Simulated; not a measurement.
# P8Ba6, PBE: a self-consistent calculation at fixed positions

Program: an electronic-structure code (development build), plane waves with its own PAW datasets. The cell is a slab in vacuum. It was generated, and needn't be a real material.

## Input

Lengths are in Å, energies in eV and positions fractional. Keys for the starting density, mixing and convergence are left out.

```yaml
crystal:
  lattice:
    - [9.632084, 0.0, 0.0]
    - [2.095516, -5.933362, 0.0]
    - [0.0, 0.0, 17.883463]
  atoms:
    - { symbol: P, position: [0.852338, 0.72565, 0.241885] }
    - { symbol: P, position: [0.143718, 0.09343, 0.403235] }
    - { symbol: P, position: [0.355952, 0.239485, 0.187999] }
    - { symbol: P, position: [0.654357, 0.570266, 0.025136] }
    - { symbol: P, position: [0.005971, 0.861032, 0.041485] }
    - { symbol: P, position: [0.998008, 0.891891, 0.174256] }
    - { symbol: P, position: [0.50249, 0.381659, 0.3852] }
    - { symbol: P, position: [0.489649, 0.371648, 0.253687] }
    - { symbol: Ba, position: [0.161473, 0.56967, 0.324733] }
    - { symbol: Ba, position: [0.834884, 0.21917, 0.319808] }
    - { symbol: Ba, position: [0.662498, 0.04019, 0.105165] }
    - { symbol: Ba, position: [0.327724, 0.733205, 0.113864] }
    - { symbol: Ba, position: [0.997466, 0.386607, 0.110308] }
    - { symbol: Ba, position: [0.499268, 0.877945, 0.321665] }
kpoints:
  mp_grid: { grid: [2, 3, 1], shift: [0.5, 0.0, 0.0] }
magnetization:
  spin_polarized: false
scf:
  occupations: { method: fermi_dirac }
  lower_state_search: "off"
hamiltonian:
  pseudopotentials: { kind: paw }
  xc: pbe
basis:
  ecutwfc: 420
```

## Result

- Free energy: -41750.0393 eV per cell, -2982.1457 eV per atom (its zero depends on the PAW datasets)
- Energy extrapolated to zero smearing: -41749.7298 eV per cell
- Valence electrons: 100
- k-points at the start of the run: 3
- Spin: not polarised

Electrons near each atom are the smooth valence density's integral over a sphere (radii in Å: P 1.39, Ba 1.40). The spheres may overlap, only waves up to 11 Å⁻¹ are summed, and the values aren't ionic charges.

| Atom | Electrons |
|---|---|
| P 1 | 4.43 |
| P 2 | 4.08 |
| P 3 | 4.62 |
| P 4 | 4.05 |
| P 5 | 4.27 |
| P 6 | 4.49 |
| P 7 | 4.30 |
| P 8 | 4.68 |
| Ba 9 | 7.37 |
| Ba 10 | 7.36 |
| Ba 11 | 7.37 |
| Ba 12 | 7.37 |
| Ba 13 | 7.36 |
| Ba 14 | 7.35 |

Long-wave Fourier components of the smooth valence density, as its integral over the cell times exp(-iG·r), in electrons:

| h k l | d, Å | Re | Im |
|---|---|---|---|
| 0 0 1 | 17.884 | 15.7 | -70.8 |
| 1 0 0 | 9.082 | 0.61 | -0.14 |
| 0 0 2 | 8.942 | -15.5 | -7.03 |
| 1 0 1 | 8.098 | 2.30 | 6.48 |
| 1 0 -1 | 8.098 | 5.55 | 5.31 |
| 1 0 2 | 6.372 | 4.75 | -3.16 |
| 1 0 -2 | 6.372 | 0.31 | 6.39 |
| 0 0 3 | 5.961 | 12.4 | -16.0 |
| 1 1 0 | 5.958 | 5.48 | 6.36 |
| 0 1 0 | 5.933 | 0.10 | 1.07 |
| 1 1 1 | 5.653 | 7.33 | -0.06 |
| 1 1 -1 | 5.653 | -8.02 | 3.88 |
| 0 1 1 | 5.631 | -0.42 | 8.11 |
| 0 1 -1 | 5.631 | 1.56 | 8.31 |

This state isn't known to be the ground state.
